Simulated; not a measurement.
# Ir4Nd4ScB2Co3, r2SCAN: a self-consistent calculation at fixed positions

Program: an electronic-structure code (development build), plane waves with its own PAW datasets. The cell is a stack of two films. It was generated, and needn't be a real material.

## Input

Lengths are in Å, energies in eV and positions fractional. Keys for the starting density, mixing and convergence are left out.

```yaml
crystal:
  lattice:
    - [4.999516, -0.077037, -0.0071]
    - [-0.047671, 3.090198, -0.024368]
    - [-0.022666, -0.125712, 15.310437]
  atoms:
    - { symbol: Ir, position: [0.085717, 0.699397, 0.062305] }
    - { symbol: Ir, position: [0.075789, 0.704766, 0.41934] }
    - { symbol: Ir, position: [0.580453, 0.713139, 0.298149] }
    - { symbol: Ir, position: [0.567857, 0.713286, 0.660408] }
    - { symbol: Nd, position: [0.080297, 0.194804, 0.241861] }
    - { symbol: Nd, position: [0.080204, 0.196649, 0.60254] }
    - { symbol: Nd, position: [0.580389, 0.200367, 0.115533] }
    - { symbol: Nd, position: [0.575471, 0.196686, 0.48207] }
    - { symbol: Sc, position: [0.788281, 0.014076, 0.937727] }
    - { symbol: B, position: [0.77921, 0.031004, 0.766446] }
    - { symbol: B, position: [0.289593, 0.028981, 0.854541] }
    - { symbol: Co, position: [0.039832, 0.531646, 0.809339] }
    - { symbol: Co, position: [0.534041, 0.535731, 0.812741] }
    - { symbol: Co, position: [0.285778, 0.528179, 0.940611] }
kpoints:
  mp_grid: { grid: [4, 6, 2], shift: [0.5, 0.5, 0.5] }
magnetization:
  spin_polarized: false
scf:
  occupations: { method: fermi_dirac, width: 0.0768 }
  lower_state_search: standard
hamiltonian:
  pseudopotentials: { kind: paw }
  xc: r2scan
basis:
  ecutwfc: 500
```

## Result

- Free energy: -95016.9499 eV per cell, -6786.9250 eV per atom (its zero depends on the PAW datasets)
- Energy extrapolated to zero smearing: -95016.5299 eV per cell
- Valence electrons: 192
- k-points at the start of the run: 24
- Spin: not polarised

Electrons near each atom are the smooth valence density's integral over a sphere (radii in Å: Ir 1.40, Nd 1.40, Sc 1.40, B 1.15, Co 1.39). The spheres may overlap, only waves up to 11 Å⁻¹ are summed, and the values aren't ionic charges.

| Atom | Electrons |
|---|---|
| Ir 1 | 16.16 |
| Ir 2 | 15.83 |
| Ir 3 | 15.82 |
| Ir 4 | 16.02 |
| Nd 5 | 11.70 |
| Nd 6 | 11.68 |
| Nd 7 | 11.74 |
| Nd 8 | 11.68 |
| Sc 9 | 9.66 |
| B 10 | 2.92 |
| B 11 | 3.04 |
| Co 12 | 17.20 |
| Co 13 | 17.49 |
| Co 14 | 17.48 |

Long-wave Fourier components of the smooth valence density, as its integral over the cell times exp(-iG·r), in electrons:

| h k l | d, Å | Re | Im |
|---|---|---|---|
| 0 0 1 | 15.309 | 13.7 | 14.4 |
| 0 0 2 | 7.654 | -3.28 | 18.2 |
| 0 0 3 | 5.103 | -4.57 | -0.48 |
| 1 0 0 | 4.998 | -2.26 | -8.08 |
| 1 0 -1 | 4.755 | 4.44 | -3.79 |
| 1 0 1 | 4.746 | 4.17 | -17.0 |
| 1 0 -2 | 4.191 | 5.77 | -15.2 |
| 1 0 2 | 4.178 | 18.2 | -11.3 |
| 0 0 4 | 3.827 | -5.97 | -12.5 |
| 1 0 -3 | 3.576 | -7.38 | 7.13 |
| 1 0 3 | 3.565 | 1.12 | -9.02 |
| 0 1 0 | 3.089 | -30.4 | 20.7 |
| 0 0 5 | 3.062 | 6.18 | -23.8 |
| 1 0 -4 | 3.043 | -3.12 | 5.15 |

This state isn't known to be the ground state.
